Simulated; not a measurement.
# Mn2Nb2O6, PBE: a self-consistent calculation at fixed positions

Program: an electronic-structure code (development build), plane waves with its own PAW datasets. The cell is a known structure type with other elements put in, at an estimated volume. It was generated, and needn't be a real material.

## Input

Lengths are in Å, energies in eV and positions fractional. Keys for the starting density, mixing and convergence are left out.

```yaml
crystal:
  lattice:
    - [5.256996, 0.0, 0.0]
    - [-2.628498, 4.552694, 0.0]
    - [0.0, -3.035126, 4.871616]
  atoms:
    - { symbol: Mn, position: [0.3602, 0.7204, 0.0806] }
    - { symbol: Mn, position: [0.6398, 0.2796, 0.9194] }
    - { symbol: Nb, position: [0.1478, 0.2956, 0.4434] }
    - { symbol: Nb, position: [0.8522, 0.7044, 0.5566] }
    - { symbol: O, position: [0.5626, 0.5144, 0.7278] }
    - { symbol: O, position: [0.2134, 0.776, 0.7278] }
    - { symbol: O, position: [0.9518, 0.1652, 0.7278] }
    - { symbol: O, position: [0.4374, 0.4856, 0.2722] }
    - { symbol: O, position: [0.7866, 0.224, 0.2722] }
    - { symbol: O, position: [0.0482, 0.8348, 0.2722] }
kpoints:
  mp_grid: { grid: [4, 5, 4], shift: [0.0, 0.5, 0.5] }
magnetization:
  spin_polarized: false
scf:
  occupations: { method: fermi_dirac, width: 0.0881 }
  lower_state_search: "off"
hamiltonian:
  pseudopotentials: { kind: paw }
  xc: pbe
basis:
  ecutwfc: 420
```

## Result

- Free energy: -20306.9914 eV per cell, -2030.6991 eV per atom (its zero depends on the PAW datasets)
- Energy extrapolated to zero smearing: -20306.7693 eV per cell
- Valence electrons: 92
- k-points at the start of the run: 40
- Spin: not polarised

Electrons near each atom are the smooth valence density's integral over a sphere (radii in Å: Mn 1.40, Nb 1.40, O 0.95). The spheres may overlap, only waves up to 11 Å⁻¹ are summed, and the values aren't ionic charges.

| Atom | Electrons |
|---|---|
| Mn 1 | 14.19 |
| Mn 2 | 14.19 |
| Nb 3 | 12.18 |
| Nb 4 | 12.18 |
| O 5 | 5.76 |
| O 6 | 5.76 |
| O 7 | 5.76 |
| O 8 | 5.76 |
| O 9 | 5.76 |
| O 10 | 5.76 |

Long-wave Fourier components of the smooth valence density, as its integral over the cell times exp(-iG·r), in electrons:

| h k l | d, Å | Re | Im |
|---|---|---|---|
| 0 0 1 | 4.872 | -0.36 | 0.00 |
| 0 1 -1 | 4.347 | -2.15 | 0.00 |
| 1 0 0 | 4.347 | -2.15 | 0.00 |
| 1 -1 0 | 4.347 | -2.15 | 0.00 |
| 0 1 0 | 3.864 | -12.4 | 0.00 |
| 1 0 -1 | 3.864 | -12.4 | 0.00 |
| 1 -1 1 | 3.864 | -12.4 | 0.00 |
| 0 1 -2 | 2.849 | -27.2 | 0.00 |
| 1 0 1 | 2.849 | -27.2 | 0.00 |
| 1 -1 -1 | 2.849 | -27.2 | 0.00 |
| 1 1 -1 | 2.628 | 19.0 | 0.00 |
| 1 -2 1 | 2.628 | 19.0 | 0.00 |
| 2 -1 0 | 2.628 | 19.0 | 0.00 |
| 0 1 1 | 2.460 | 3.69 | 0.00 |

This state isn't known to be the ground state.
